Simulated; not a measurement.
# F12Fe2Sn2, a composed functional: a self-consistent calculation at fixed positions

Program: an electronic-structure code (development build), plane waves with its own PAW datasets. The cell is a slab in vacuum. It was generated, and needn't be a real material.

## Input

Lengths are in Å, energies in eV and positions fractional. Keys for the starting density, mixing and convergence are left out.

```yaml
crystal:
  lattice:
    - [5.220781, 0.0, 0.0]
    - [2.610559, 4.894195, 0.0]
    - [0.0, 0.0, 20.830565]
  atoms:
    - { symbol: F, position: [0.948683, 0.225228, 0.027334] }
    - { symbol: F, position: [0.583705, 0.91869, 0.230482] }
    - { symbol: F, position: [0.90704, 0.059256, 0.1448] }
    - { symbol: F, position: [0.579834, 0.745698, 0.352652] }
    - { symbol: F, position: [0.418564, 0.11787, 0.106793] }
    - { symbol: F, position: [0.005922, 0.836056, 0.314939] }
    - { symbol: F, position: [0.929908, 0.697663, 0.056901] }
    - { symbol: F, position: [0.562445, 0.367417, 0.265939] }
    - { symbol: F, position: [0.566638, 0.553076, 0.143467] }
    - { symbol: F, position: [0.199497, 0.295099, 0.34846] }
    - { symbol: F, position: [0.081222, 0.478799, 0.177235] }
    - { symbol: F, position: [0.764085, 0.236311, 0.389187] }
    - { symbol: Fe, position: [0.405534, 0.459457, 0.042469], spin: 4.0 }
    - { symbol: Fe, position: [0.048293, 0.172097, 0.24971], spin: 4.0 }
    - { symbol: Sn, position: [0.779392, 0.79972, 0.146271] }
    - { symbol: Sn, position: [0.414045, 0.491513, 0.349248] }
kpoints:
  mp_grid: { grid: [4, 4, 1], shift: [0.0, 0.0, 0.0] }
magnetization:
  spin_polarized: true
scf:
  occupations: { method: fermi_dirac }
hamiltonian:
  pseudopotentials: { kind: paw }
  xc: { exchange: { pbe: 0.51, rpbe: 0.49 }, correlation: lda }
total_charge: -2
basis:
  ecutwfc: 420
```

## Result

- Free energy: -31012.3776 eV per cell, -1938.2736 eV per atom (its zero depends on the PAW datasets)
- Energy extrapolated to zero smearing: -31012.2383 eV per cell
- Valence electrons: 146
- k-points at the start of the run: 10
- Spin: collinear
- Total spin moment of the cell: about 6.9 μB

Electrons near each atom are the smooth valence density's integral over a sphere (radii in Å: F 0.96, Fe 1.40, Sn 1.40). The spheres may overlap, only waves up to 11 Å⁻¹ are summed, and the values aren't ionic charges. The spin moments are the program's own, from other spheres that don't overlap.

| Atom | Electrons | Spin moment, μB |
|---|---|---|
| F 1 | 6.61 | 0.01 |
| F 2 | 6.74 | 0.01 |
| F 3 | 6.80 | 0.01 |
| F 4 | 6.71 | -0.02 |
| F 5 | 6.73 | 0.02 |
| F 6 | 6.67 | 0.01 |
| F 7 | 6.74 | 0.02 |
| F 8 | 6.79 | 0.01 |
| F 9 | 6.70 | 0.02 |
| F 10 | 6.76 | 0.00 |
| F 11 | 6.80 | 0.01 |
| F 12 | 6.75 | -0.01 |
| Fe 13 | 14.68 | 3.11 |
| Fe 14 | 14.66 | 3.23 |
| Sn 15 | 13.10 | 0.00 |
| Sn 16 | 12.97 | -0.01 |

Long-wave Fourier components of the smooth valence density, as its integral over the cell times exp(-iG·r), in electrons:

| h k l | d, Å | Re | Im |
|---|---|---|---|
| 0 0 1 | 20.831 | 30.0 | -103 |
| 0 0 2 | 10.415 | -25.0 | -15.8 |
| 0 0 3 | 6.944 | 20.3 | -19.1 |
| 0 0 4 | 5.208 | -16.3 | -25.3 |
| 0 1 0 | 4.894 | -13.7 | -14.0 |
| 0 1 1 | 4.764 | -12.4 | 5.07 |
| 0 1 -1 | 4.764 | 4.31 | -1.62 |
| 1 1 0 | 4.607 | 8.18 | 9.38 |
| 1 0 0 | 4.606 | -2.00 | 7.01 |
| 1 1 1 | 4.498 | -3.72 | 7.17 |
| 1 1 -1 | 4.498 | -8.41 | 11.3 |
| 1 0 1 | 4.498 | 10.3 | 3.27 |
| 1 0 -1 | 4.498 | -2.10 | 3.81 |
| 0 1 2 | 4.429 | -4.84 | -4.46 |

This state isn't known to be the ground state.
